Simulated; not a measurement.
# SiP, PBE: a self-consistent calculation at fixed positions

Program: an electronic-structure code (development build), plane waves with its own PAW datasets. The cell is a known structure type with other elements put in, then strained and with its atoms displaced. It was generated, and needn't be a real material.

## Input

Lengths are in Å, energies in eV and positions fractional. Keys for the starting density, mixing and convergence are left out.

```yaml
crystal:
  lattice:
    - [-0.00014, 2.692425, 2.725739]
    - [2.695805, -0.022488, 2.748087]
    - [2.745821, 2.76479, -0.072504]
  atoms:
    - { symbol: Si, position: [0.014776, 0.937682, 0.028579] }
    - { symbol: P, position: [0.272444, 0.193481, 0.241184] }
kpoints:
  mp_grid: { grid: [6, 6, 6], shift: [0.0, 0.0, 0.0] }
magnetization:
  spin_polarized: false
scf:
  occupations: { method: fermi_dirac }
  lower_state_search: "off"
hamiltonian:
  pseudopotentials: { kind: paw }
  xc: pbe
basis:
  ecutwfc: 420
```

## Result

- Free energy: -1391.0190 eV per cell, -695.5095 eV per atom (its zero depends on the PAW datasets)
- Energy extrapolated to zero smearing: -1390.9918 eV per cell
- Valence electrons: 9
- k-points at the start of the run: 112
- Spin: not polarised

Electrons near each atom are the smooth valence density's integral over a sphere (radii in Å: Si 1.40, P 1.39). The spheres may overlap, only waves up to 11 Å⁻¹ are summed, and the values aren't ionic charges.

| Atom | Electrons |
|---|---|
| Si 1 | 3.39 |
| P 2 | 4.65 |

Long-wave Fourier components of the smooth valence density, as its integral over the cell times exp(-iG·r), in electrons:

| h k l | d, Å | Re | Im |
|---|---|---|---|
| 0 0 1 | 3.244 | 1.34 | -2.26 |
| 0 1 0 | 3.166 | 1.78 | -1.40 |
| 1 1 1 | 3.133 | 0.62 | 2.00 |
| 1 0 0 | 3.132 | 0.87 | -2.02 |
| 1 1 0 | 2.772 | -0.66 | -0.08 |
| 1 0 1 | 2.738 | -0.67 | -0.09 |
| 0 1 1 | 2.720 | -0.54 | -0.40 |
| 0 1 -1 | 1.982 | 0.33 | 0.12 |
| 1 0 -1 | 1.959 | 0.28 | -0.05 |
| 1 1 2 | 1.947 | 0.24 | 0.08 |
| 1 2 1 | 1.924 | 0.15 | 0.11 |
| 2 1 1 | 1.915 | 0.16 | 0.02 |
| 1 -1 0 | 1.913 | 0.14 | -0.08 |
| 1 1 -1 | 1.694 | -0.18 | 0.02 |

This state isn't known to be the ground state.
